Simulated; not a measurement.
# Nb2Nd3N6, PBE: a self-consistent calculation at fixed positions

Program: an electronic-structure code (development build), plane waves with its own PAW datasets. The cell is a known structure type with other elements put in, then strained and with its atoms displaced. It was generated, and needn't be a real material.

## Input

Lengths are in Å, energies in eV and positions fractional. Keys for the starting density, mixing and convergence are left out.

```yaml
crystal:
  lattice:
    - [0.07554, 4.145481, 0.069874]
    - [4.099485, 0.07554, 0.025399]
    - [2.024623, 1.9375, -10.337163]
  atoms:
    - { symbol: Nb, position: [0.467877, 0.407959, 0.188065] }
    - { symbol: Nb, position: [0.576843, 0.581303, 0.806259] }
    - { symbol: Nd, position: [0.03729, 0.051881, 0.999469] }
    - { symbol: Nd, position: [0.850409, 0.835877, 0.362434] }
    - { symbol: Nd, position: [0.14948, 0.208067, 0.6345] }
    - { symbol: "N", position: [0.309843, 0.341408, 0.396061] }
    - { symbol: "N", position: [0.688231, 0.749682, 0.601658] }
    - { symbol: "N", position: [0.930898, 0.478633, 0.173503] }
    - { symbol: "N", position: [0.436834, 0.86737, 0.151475] }
    - { symbol: "N", position: [0.12279, 0.516871, 0.815872] }
    - { symbol: "N", position: [0.544505, 0.072709, 0.866518] }
kpoints:
  mp_grid: { grid: [5, 5, 2], shift: [0.5, 0.5, 0.5] }
magnetization:
  spin_polarized: false
scf:
  occupations: { method: fermi_dirac }
  lower_state_search: "off"
hamiltonian:
  pseudopotentials: { kind: paw }
  xc: pbe
basis:
  ecutwfc: 420
```

## Result

- Free energy: -33407.6535 eV per cell, -3037.0594 eV per atom (its zero depends on the PAW datasets)
- Energy extrapolated to zero smearing: -33406.8024 eV per cell
- Valence electrons: 98
- k-points at the start of the run: 25
- Spin: not polarised

Electrons near each atom are the smooth valence density's integral over a sphere (radii in Å: Nb 1.40, Nd 1.40, N 1.02). The spheres may overlap, only waves up to 11 Å⁻¹ are summed, and the values aren't ionic charges.

| Atom | Electrons |
|---|---|
| Nb 1 | 11.95 |
| Nb 2 | 11.75 |
| Nd 3 | 11.57 |
| Nd 4 | 11.42 |
| Nd 5 | 11.45 |
| N 6 | 4.64 |
| N 7 | 4.66 |
| N 8 | 4.89 |
| N 9 | 4.93 |
| N 10 | 4.95 |
| N 11 | 4.84 |

Long-wave Fourier components of the smooth valence density, as its integral over the cell times exp(-iG·r), in electrons:

| h k l | d, Å | Re | Im |
|---|---|---|---|
| 0 0 1 | 10.380 | 7.30 | -0.23 |
| 0 0 2 | 5.190 | -12.3 | -0.65 |
| 1 0 0 | 4.088 | -1.42 | -1.40 |
| 1 0 1 | 4.036 | -0.86 | -1.60 |
| 0 1 0 | 4.028 | -3.71 | -2.51 |
| 0 1 1 | 4.011 | 2.98 | -2.85 |
| 1 0 -1 | 3.607 | -5.68 | -1.73 |
| 0 1 -1 | 3.543 | -0.87 | -2.05 |
| 0 1 2 | 3.508 | 10.5 | -1.56 |
| 1 0 2 | 3.503 | 5.78 | -2.57 |
| 0 0 3 | 3.460 | -4.78 | 0.17 |
| 1 0 -2 | 2.982 | 18.0 | -1.65 |
| 1 1 1 | 2.967 | 24.3 | -8.62 |
| 0 1 -2 | 2.933 | 23.1 | -3.62 |

This state isn't known to be the ground state.
